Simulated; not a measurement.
# Tb2O4, PBE: a self-consistent calculation at fixed positions

Program: an electronic-structure code (development build), plane waves with its own PAW datasets. The cell is a known structure type with other elements put in, at an estimated volume. It was generated, and needn't be a real material.

## Input

Lengths are in Å, energies in eV and positions fractional. Keys for the starting density, mixing and convergence are left out.

```yaml
crystal:
  lattice:
    - [2.57573137, 2.57573137, 0.0]
    - [-2.57573137, 2.57573137, 0.0]
    - [0.0, 0.0, 5.15146274]
  atoms:
    - { symbol: Tb, position: [0.0, 0.0, 0.0], spin: 7.0 }
    - { symbol: Tb, position: [0.5, 0.5, 0.5], spin: -7.0 }
    - { symbol: O, position: [0.5, 0.0, 0.25] }
    - { symbol: O, position: [0.0, 0.5, 0.75] }
    - { symbol: O, position: [0.5, 0.0, 0.75] }
    - { symbol: O, position: [0.0, 0.5, 0.25] }
kpoints:
  mp_grid: { grid: [5, 5, 4], shift: [0.0, 0.0, 0.5] }
magnetization:
  spin_polarized: true
scf:
  occupations: { method: gaussian, width: 0.0652 }
hamiltonian:
  pseudopotentials: { kind: paw }
  xc: pbe
basis:
  ecutwfc: 420
```

## Result

- Free energy: -22165.1661 eV per cell, -3694.1944 eV per atom (its zero depends on the PAW datasets)
- Energy extrapolated to zero smearing: -22165.1661 eV per cell
- Valence electrons: 62
- k-points at the start of the run: 12
- Spin: collinear
- Total spin moment of the cell: about 0.0 μB

Electrons near each atom are the smooth valence density's integral over a sphere (radii in Å: Tb 1.40, O 0.95). The spheres may overlap, only waves up to 11 Å⁻¹ are summed, and the values aren't ionic charges. The spin moments are the program's own, from other spheres that don't overlap.

| Atom | Electrons | Spin moment, μB |
|---|---|---|
| Tb 1 | 17.07 | 6.24 |
| Tb 2 | 17.07 | -6.24 |
| O 3 | 5.75 | 0.00 |
| O 4 | 5.75 | 0.00 |
| O 5 | 5.75 | 0.00 |
| O 6 | 5.75 | 0.00 |

Long-wave Fourier components of the smooth valence density, as its integral over the cell times exp(-iG·r), in electrons:

| h k l | d, Å | Re | Im |
|---|---|---|---|
| 0 1 1 | 2.974 | 22.8 | 0.00 |
| 0 1 -1 | 2.974 | 22.8 | 0.00 |
| 1 0 1 | 2.974 | 22.8 | 0.00 |
| 1 0 -1 | 2.974 | 22.8 | 0.00 |
| 0 0 2 | 2.576 | 3.80 | 0.00 |
| 1 1 0 | 2.576 | 3.82 | 0.00 |
| 1 -1 0 | 2.576 | 3.82 | 0.00 |
| 0 2 0 | 1.821 | 23.6 | 0.00 |
| 1 1 2 | 1.821 | 23.6 | 0.00 |
| 1 1 -2 | 1.821 | 23.6 | 0.00 |
| 1 -1 2 | 1.821 | 23.6 | 0.00 |
| 1 -1 -2 | 1.821 | 23.6 | 0.00 |
| 2 0 0 | 1.821 | 23.6 | 0.00 |
| 0 1 3 | 1.553 | 9.69 | 0.00 |

This state isn't known to be the ground state. An open f shell has many self-consistent states, and a run often ends in a higher one.
